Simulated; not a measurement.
# Ba2Pd2Na2H5Pt, r2SCAN: a self-consistent calculation at fixed positions

Program: an electronic-structure code (development build), plane waves with its own PAW datasets. The cell is a crystal's, with a point defect. It was generated, and needn't be a real material.

## Input

Lengths are in Å, energies in eV and positions fractional. Keys for the starting density, mixing and convergence are left out.

```yaml
crystal:
  lattice:
    - [3.069032, 5.315721, 0.020347]
    - [-2.942784, 5.242832, 0.033247]
    - [-0.012928, 0.031009, 6.097269]
  atoms:
    - { symbol: Ba, position: [0.629784, 0.6972, 0.285975] }
    - { symbol: Ba, position: [0.277304, 0.39903, 0.690062] }
    - { symbol: Pd, position: [0.313257, 0.370189, 0.279544] }
    - { symbol: Pd, position: [0.623834, 0.694912, 0.741528] }
    - { symbol: Na, position: [0.032767, 0.980206, 0.963537] }
    - { symbol: Na, position: [0.040702, 0.959741, 0.467085] }
    - { symbol: H, position: [0.17132, 0.138085, 0.20939] }
    - { symbol: H, position: [0.884739, 0.282305, 0.724128] }
    - { symbol: H, position: [0.688349, 0.165746, 0.242634] }
    - { symbol: Pt, position: [0.854367, 0.84266, 0.774686] }
    - { symbol: H, position: [0.134979, 0.685272, 0.214178] }
    - { symbol: H, position: [0.291786, 0.882706, 0.781428] }
kpoints:
  mp_grid: { grid: [4, 4, 3], shift: [0.0, 0.0, 0.5] }
magnetization:
  spin_polarized: false
scf:
  occupations: { method: fermi_dirac, width: 0.0501 }
  lower_state_search: "off"
hamiltonian:
  pseudopotentials: { kind: paw }
  xc: r2scan
basis:
  ecutwfc: 500
```

## Result

- Free energy: -41491.1151 eV per cell, -3457.5929 eV per atom (its zero depends on the PAW datasets)
- Energy extrapolated to zero smearing: -41491.1107 eV per cell
- Valence electrons: 97
- k-points at the start of the run: 26
- Spin: not polarised

Electrons near each atom are the smooth valence density's integral over a sphere (radii in Å: Ba 1.40, Pd 1.40, Na 1.40, H 0.66, Pt 1.40). The spheres may overlap, only waves up to 11 Å⁻¹ are summed, and the values aren't ionic charges.

| Atom | Electrons |
|---|---|
| Ba 1 | 7.39 |
| Ba 2 | 7.61 |
| Pd 3 | 17.48 |
| Pd 4 | 18.08 |
| Na 5 | 9.25 |
| Na 6 | 8.55 |
| H 7 | 0.63 |
| H 8 | 0.59 |
| H 9 | 0.61 |
| Pt 10 | 17.87 |
| H 11 | 0.69 |
| H 12 | 0.67 |

Long-wave Fourier components of the smooth valence density, as its integral over the cell times exp(-iG·r), in electrons:

| h k l | d, Å | Re | Im |
|---|---|---|---|
| 0 0 1 | 6.097 | -5.29 | 14.8 |
| 1 0 0 | 5.278 | 3.09 | 2.32 |
| 1 1 0 | 5.278 | -6.62 | 13.2 |
| 0 1 0 | 5.170 | 1.64 | 20.2 |
| 1 1 1 | 4.011 | 8.09 | -5.14 |
| 1 0 1 | 3.993 | -21.0 | 10.5 |
| 1 0 -1 | 3.988 | 29.0 | -1.83 |
| 1 1 -1 | 3.970 | -4.05 | 3.03 |
| 0 1 1 | 3.960 | -21.4 | 12.0 |
| 0 1 -1 | 3.926 | 32.1 | -7.50 |
| 2 1 0 | 3.069 | 31.3 | 6.38 |
| 0 0 2 | 3.049 | -30.4 | 10.5 |
| 1 -1 0 | 3.005 | 48.1 | 6.47 |
| 1 2 0 | 3.005 | 30.8 | -3.21 |

This state isn't known to be the ground state.
